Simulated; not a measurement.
# Ce2Cr2Ge6, PBE: a self-consistent calculation at fixed positions

Program: an electronic-structure code (development build), plane waves with its own PAW datasets. The cell is a slab in vacuum. It was generated, and needn't be a real material.

## Input

Lengths are in Å, energies in eV and positions fractional. Keys for the starting density, mixing and convergence are left out.

```yaml
crystal:
  lattice:
    - [12.897523, 0.0, 0.0]
    - [1.662795, -5.939314, 0.0]
    - [0.0, 0.0, 15.263486]
  atoms:
    - { symbol: Ce, position: [0.057821, 0.464115, 0.147902] }
    - { symbol: Ce, position: [0.38905, 0.300461, 0.012031] }
    - { symbol: Cr, position: [0.22748, 0.881629, 0.084132] }
    - { symbol: Cr, position: [0.026978, 0.988546, 0.010633] }
    - { symbol: Ge, position: [0.890085, 0.341298, 0.031459] }
    - { symbol: Ge, position: [0.569828, 0.995137, 0.138222] }
    - { symbol: Ge, position: [0.397433, 0.802694, 0.004159] }
    - { symbol: Ge, position: [0.576289, 0.410591, 0.139279] }
    - { symbol: Ge, position: [0.877635, 0.775531, 0.031571] }
    - { symbol: Ge, position: [0.645042, 0.187923, 0.0109] }
kpoints:
  mp_grid: { grid: [2, 3, 1], shift: [0.0, 0.0, 0.0] }
magnetization:
  spin_polarized: false
scf:
  occupations: { method: fermi_dirac }
  lower_state_search: "off"
hamiltonian:
  pseudopotentials: { kind: paw }
  xc: pbe
basis:
  ecutwfc: 420
```

## Result

- Free energy: -45662.1370 eV per cell, -4566.2137 eV per atom (its zero depends on the PAW datasets)
- Energy extrapolated to zero smearing: -45661.5681 eV per cell
- Valence electrons: 136
- k-points at the start of the run: 4
- Spin: not polarised

Electrons near each atom are the smooth valence density's integral over a sphere (radii in Å: Ce 1.40, Cr 1.40, Ge 1.40). The spheres may overlap, only waves up to 11 Å⁻¹ are summed, and the values aren't ionic charges.

| Atom | Electrons |
|---|---|
| Ce 1 | 9.25 |
| Ce 2 | 9.26 |
| Cr 3 | 12.86 |
| Cr 4 | 12.95 |
| Ge 5 | 12.74 |
| Ge 6 | 12.65 |
| Ge 7 | 12.76 |
| Ge 8 | 12.72 |
| Ge 9 | 12.63 |
| Ge 10 | 12.73 |

Long-wave Fourier components of the smooth valence density, as its integral over the cell times exp(-iG·r), in electrons:

| h k l | d, Å | Re | Im |
|---|---|---|---|
| 0 0 1 | 15.264 | 116 | -45.6 |
| 1 0 0 | 12.420 | -6.38 | 6.11 |
| 1 0 1 | 9.634 | 0.62 | 11.2 |
| 1 0 -1 | 9.634 | -4.81 | -1.43 |
| 0 0 2 | 7.632 | 72.2 | -62.7 |
| 1 0 2 | 6.502 | 10.5 | 8.53 |
| 1 0 -2 | 6.502 | 4.30 | -3.47 |
| 2 0 0 | 6.210 | 26.7 | 0.14 |
| 1 1 0 | 6.028 | 15.4 | 3.03 |
| 0 1 0 | 5.939 | 16.2 | -5.16 |
| 2 0 1 | 5.752 | 3.11 | -2.84 |
| 2 0 -1 | 5.752 | 36.4 | 21.6 |
| 1 1 1 | 5.606 | 19.2 | 2.41 |
| 1 1 -1 | 5.606 | 14.8 | 0.17 |

This state isn't known to be the ground state.
